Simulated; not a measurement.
# CAg2, a composed functional: a self-consistent calculation at fixed positions

Program: an electronic-structure code (development build), plane waves with its own PAW datasets. The cell is a known structure type with other elements put in, then strained and with its atoms displaced. It was generated, and needn't be a real material.

## Input

Lengths are in Å, energies in eV and positions fractional. Keys for the starting density, mixing and convergence are left out.

```yaml
crystal:
  lattice:
    - [1.47967, 2.562543, -8.9e-05]
    - [-2.956638, -0.001566, -0.000683]
    - [0.001305, -0.00095, 5.649531]
  atoms:
    - { symbol: C, position: [0.085602, 0.056944, 0.982357] }
    - { symbol: Ag, position: [0.371765, 0.705468, 0.315579] }
    - { symbol: Ag, position: [0.632377, 0.377217, 0.690712] }
kpoints:
  mp_grid: { grid: [5, 5, 2], shift: [0, 0, 0] }
magnetization:
  spin_polarized: false
scf:
  occupations: { method: cold, width: 0.0143 }
hamiltonian:
  pseudopotentials: { kind: paw }
  xc: { preset: r2scan0, exx: 0.06 }
basis:
  ecutwfc: 500
```

## Result

The hybrid ran on the mesh above. Its free energy and density were then corrected to a 7×7×3 mesh, by adding the change that an r2SCAN run showed between the two meshes.

- Free energy: -15454.1341 eV per cell, -5151.3780 eV per atom (its zero depends on the PAW datasets)
- Valence electrons: 42
- k-points at the start of the run: 26
- Spin: not polarised

Electrons near each atom are the smooth valence density's integral over a sphere (radii in Å: C 1.06, Ag 1.40). The spheres may overlap, only waves up to 11 Å⁻¹ are summed, and the values aren't ionic charges.

| Atom | Electrons |
|---|---|
| C 1 | 3.26 |
| Ag 2 | 18.14 |
| Ag 3 | 18.26 |

Long-wave Fourier components of the smooth valence density, as its integral over the cell times exp(-iG·r), in electrons:

| h k l | d, Å | Re | Im |
|---|---|---|---|
| 0 0 1 | 5.649 | -9.40 | 0.61 |
| 0 0 2 | 2.825 | -15.0 | 1.14 |
| 1 -1 0 | 2.562 | -4.16 | -1.80 |
| 1 0 0 | 2.562 | -13.6 | -0.74 |
| 0 1 0 | 2.560 | -9.31 | 2.31 |
| 1 -1 1 | 2.333 | 21.1 | 4.40 |
| 1 0 -1 | 2.333 | 20.1 | -0.75 |
| 1 -1 -1 | 2.333 | -13.8 | -4.62 |
| 1 0 1 | 2.333 | -6.94 | -0.34 |
| 0 1 -1 | 2.332 | -10.3 | 2.15 |
| 0 1 1 | 2.331 | 20.6 | -5.88 |
| 1 -1 2 | 1.898 | -6.47 | -1.53 |
| 1 0 -2 | 1.898 | 0.10 | -0.60 |
| 1 -1 -2 | 1.897 | 13.9 | 3.50 |

This state isn't known to be the ground state.
